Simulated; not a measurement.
# Cr6Ru2, HSE06: a self-consistent calculation at fixed positions

Program: an electronic-structure code (development build), plane waves with its own PAW datasets. The cell is a known structure type with other elements put in, at an estimated volume. It was generated, and needn't be a real material.

## Input

Lengths are in Å, energies in eV and positions fractional. Keys for the starting density, mixing and convergence are left out.

```yaml
crystal:
  lattice:
    - [4.731283, 0.0, 0.0]
    - [0.0, 4.731283, 0.0]
    - [0.0, 0.0, 4.731283]
  atoms:
    - { symbol: Cr, position: [0.25, 0.0, 0.5] }
    - { symbol: Cr, position: [0.5, 0.75, 0.0] }
    - { symbol: Cr, position: [0.75, 0.0, 0.5] }
    - { symbol: Cr, position: [0.5, 0.25, 0.0] }
    - { symbol: Cr, position: [0.0, 0.5, 0.75] }
    - { symbol: Cr, position: [0.0, 0.5, 0.25] }
    - { symbol: Ru, position: [0.0, 0.0, 0.0] }
    - { symbol: Ru, position: [0.5, 0.5, 0.5] }
kpoints:
  mp_grid: { grid: [2, 2, 2], shift: [0, 0, 0] }
magnetization:
  spin_polarized: false
scf:
  occupations: { method: fermi_dirac }
hamiltonian:
  pseudopotentials: { kind: paw }
  xc: hse06
basis:
  ecutwfc: 420
```

## Result

The hybrid ran on the mesh above. Its free energy and density were then corrected to a 4×4×4 mesh, by adding the change that a PBE run showed between the two meshes.

- Free energy: -32012.9377 eV per cell, -4001.6172 eV per atom (its zero depends on the PAW datasets)
- Valence electrons: 116
- k-points at the start of the run: 4
- Spin: not polarised

Electrons near each atom are the smooth valence density's integral over a sphere (radii in Å: Cr 1.40, Ru 1.40). The spheres may overlap, only waves up to 11 Å⁻¹ are summed, and the values aren't ionic charges.

| Atom | Electrons |
|---|---|
| Cr 1 | 13.66 |
| Cr 2 | 13.66 |
| Cr 3 | 13.66 |
| Cr 4 | 13.66 |
| Cr 5 | 13.66 |
| Cr 6 | 13.66 |
| Ru 7 | 15.38 |
| Ru 8 | 15.38 |

Long-wave Fourier components of the smooth valence density, as its integral over the cell times exp(-iG·r), in electrons:

| h k l | d, Å | Re | Im |
|---|---|---|---|
| 0 1 1 | 3.345 | 1.03 | 0.00 |
| 0 1 -1 | 3.345 | 1.03 | 0.00 |
| 1 0 1 | 3.345 | 1.03 | 0.00 |
| 1 0 -1 | 3.345 | 1.03 | 0.00 |
| 1 1 0 | 3.345 | 1.03 | 0.00 |
| 1 -1 0 | 3.345 | 1.03 | 0.00 |
| 0 0 2 | 2.366 | 30.5 | 0.00 |
| 0 2 0 | 2.366 | 30.5 | 0.00 |
| 2 0 0 | 2.366 | 30.5 | 0.00 |
| 0 1 2 | 2.116 | 27.6 | 0.00 |
| 0 1 -2 | 2.116 | 27.6 | 0.00 |
| 0 2 1 | 2.116 | -27.6 | 0.00 |
| 0 2 -1 | 2.116 | -27.6 | 0.00 |
| 1 0 2 | 2.116 | -27.6 | 0.00 |

This state isn't known to be the ground state.
